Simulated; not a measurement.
# Cr4H4, r2SCAN: a self-consistent calculation at fixed positions

Program: an electronic-structure code (development build), plane waves with its own PAW datasets. The cell is a known structure type with other elements put in, at an estimated volume. It was generated, and needn't be a real material.

## Input

Lengths are in Å, energies in eV and positions fractional. Keys for the starting density, mixing and convergence are left out.

```yaml
crystal:
  lattice:
    - [4.076435, 0.0, 0.0]
    - [0.0, 4.076435, 0.0]
    - [0.0, 0.0, 4.076435]
  atoms:
    - { symbol: Cr, position: [0.136, 0.136, 0.136] }
    - { symbol: Cr, position: [0.364, 0.864, 0.636] }
    - { symbol: Cr, position: [0.636, 0.364, 0.864] }
    - { symbol: Cr, position: [0.864, 0.636, 0.364] }
    - { symbol: H, position: [0.846, 0.846, 0.846] }
    - { symbol: H, position: [0.654, 0.154, 0.346] }
    - { symbol: H, position: [0.346, 0.654, 0.154] }
    - { symbol: H, position: [0.154, 0.346, 0.654] }
kpoints:
  mp_grid: { grid: [5, 5, 5], shift: [0.5, 0.5, 0.5] }
magnetization:
  spin_polarized: false
scf:
  occupations: { method: fermi_dirac }
  lower_state_search: "off"
hamiltonian:
  pseudopotentials: { kind: paw }
  xc: r2scan
basis:
  ecutwfc: 500
```

## Result

- Free energy: -13588.0198 eV per cell, -1698.5025 eV per atom (its zero depends on the PAW datasets)
- Energy extrapolated to zero smearing: -13587.8863 eV per cell
- Valence electrons: 60
- k-points at the start of the run: 11
- Spin: not polarised

Electrons near each atom are the smooth valence density's integral over a sphere (radii in Å: Cr 1.40, H 0.66). The spheres may overlap, only waves up to 11 Å⁻¹ are summed, and the values aren't ionic charges.

| Atom | Electrons |
|---|---|
| Cr 1 | 13.63 |
| Cr 2 | 13.63 |
| Cr 3 | 13.63 |
| Cr 4 | 13.63 |
| H 5 | 0.61 |
| H 6 | 0.61 |
| H 7 | 0.61 |
| H 8 | 0.61 |

Long-wave Fourier components of the smooth valence density, as the integral over the cell of the density times exp(-iG·r), in electrons:

| h k l | d, Å | Re | Im |
|---|---|---|---|
| 0 1 1 | 2.882 | 0.00 | -17.1 |
| 0 1 -1 | 2.882 | 0.00 | -17.1 |
| 1 0 1 | 2.882 | 0.00 | -17.1 |
| 1 0 -1 | 2.882 | 0.00 | 17.1 |
| 1 1 0 | 2.882 | 0.00 | -17.1 |
| 1 -1 0 | 2.882 | 0.00 | -17.1 |
| 1 1 1 | 2.353 | 9.11 | 12.0 |
| 1 1 -1 | 2.353 | 9.11 | -12.0 |
| 1 -1 1 | 2.353 | 9.11 | -12.0 |
| 1 -1 -1 | 2.353 | 9.11 | 12.0 |
| 0 0 2 | 2.038 | -4.23 | 0.00 |
| 0 2 0 | 2.038 | -4.23 | 0.00 |
| 2 0 0 | 2.038 | -4.23 | 0.00 |
| 0 1 2 | 1.823 | 0.00 | -14.5 |

This state isn't known to be the ground state. Spin polarisation was switched off, and a magnetic state may lie much lower.
